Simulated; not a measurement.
# Cu2FeGeSe4, PBEsol with spin-orbit coupling: a self-consistent calculation at fixed positions

Program: an electronic-structure code (development build), plane waves with its own PAW datasets. The cell is a known structure type with other elements put in, then strained and with its atoms displaced. It was generated, and needn't be a real material.

## Input

Lengths are in Å, energies in eV and positions fractional. Keys for the starting density, mixing and convergence are left out.

```yaml
crystal:
  lattice:
    - [0.185541, 5.484979, 0.026069]
    - [5.663189, 0.185541, -0.212208]
    - [3.133784, 2.809533, -5.72085]
  atoms:
    - { symbol: Cu, position: [0.752158, 0.237537, 0.500606], spin: 1, spin_axis: [0.44124, 0.39558, -0.8055] }
    - { symbol: Cu, position: [0.266879, 0.763724, 0.495987], spin: 1, spin_axis: [0.44124, 0.39558, -0.8055] }
    - { symbol: Fe, position: [0.984547, 0.014239, 0.00181], spin: 4, spin_axis: [0.44124, 0.39558, -0.8055] }
    - { symbol: Ge, position: [0.489979, 0.507279, 0.006331] }
    - { symbol: Se, position: [0.159158, 0.133125, 0.253377] }
    - { symbol: Se, position: [0.86117, 0.390706, 0.759948] }
    - { symbol: Se, position: [0.6012, 0.607062, 0.25497] }
    - { symbol: Se, position: [0.384327, 0.864599, 0.757037] }
kpoints:
  mp_grid: { grid: [4, 4, 3], shift: [0.5, 0.0, 0.5] }
magnetization:
  noncollinear: true
  spin_orbit: true
scf:
  occupations: { method: methfessel_paxton, width: 0.0908 }
hamiltonian:
  pseudopotentials: { kind: paw_fr }
  xc: pbesol
basis:
  ecutwfc: 420
```

## Result

- Free energy: -43578.6242 eV per cell, -5447.3280 eV per atom (its zero depends on the PAW datasets)
- Energy extrapolated to zero smearing: -43578.6249 eV per cell
- Valence electrons: 132
- k-points at the start of the run: 48
- Spin: spinor wavefunctions
- Total spin moment of the cell: about (2.9, 2.5, -0.8) μB

Electrons near each atom are the smooth valence density's integral over a sphere (radii in Å: Cu 1.40, Fe 1.40, Ge 1.40, Se 1.40). The spheres may overlap, only waves up to 11 Å⁻¹ are summed, and the values aren't ionic charges. The spin moments are the program's own, under a smooth weight round each atom that overlaps its neighbours', so an atom can show some of a neighbour's spin and they needn't add up to the total.

| Atom | Electrons | Spin moment (x, y, z), μB |
|---|---|---|
| Cu 1 | 18.54 | 0.06, 0.06, -0.02 |
| Cu 2 | 18.71 | 0.06, 0.06, -0.02 |
| Fe 3 | 15.27 | 2.24, 1.94, -0.63 |
| Ge 4 | 13.38 | 0.01, 0.01, 0.00 |
| Se 5 | 15.27 | 0.04, 0.04, -0.01 |
| Se 6 | 15.18 | 0.08, 0.07, -0.02 |
| Se 7 | 15.14 | 0.05, 0.05, -0.01 |
| Se 8 | 15.26 | 0.04, 0.04, -0.01 |

Long-wave Fourier components of the smooth valence density, as its integral over the cell times exp(-iG·r), in electrons:

| h k l | d, Å | Re | Im |
|---|---|---|---|
| 0 0 1 | 5.616 | -7.62 | -1.05 |
| 0 1 1 | 5.200 | -3.73 | -0.56 |
| 1 0 0 | 4.947 | -4.61 | -1.28 |
| 1 0 1 | 4.897 | -1.41 | 3.29 |
| 0 1 0 | 4.896 | 1.69 | -0.75 |
| 1 1 1 | 4.068 | -7.42 | 0.68 |
| 1 -1 0 | 3.804 | -8.55 | 3.00 |
| 1 1 2 | 3.366 | 56.3 | 43.6 |
| 1 -1 -1 | 3.240 | 50.4 | 46.9 |
| 0 1 2 | 3.233 | 6.05 | -0.69 |
| 1 1 0 | 3.227 | 51.4 | -46.3 |
| 1 0 -1 | 3.109 | 7.70 | -1.45 |
| 1 0 2 | 3.072 | 4.92 | 2.60 |
| 1 -1 1 | 3.066 | 47.8 | -42.2 |

This state isn't known to be the ground state.
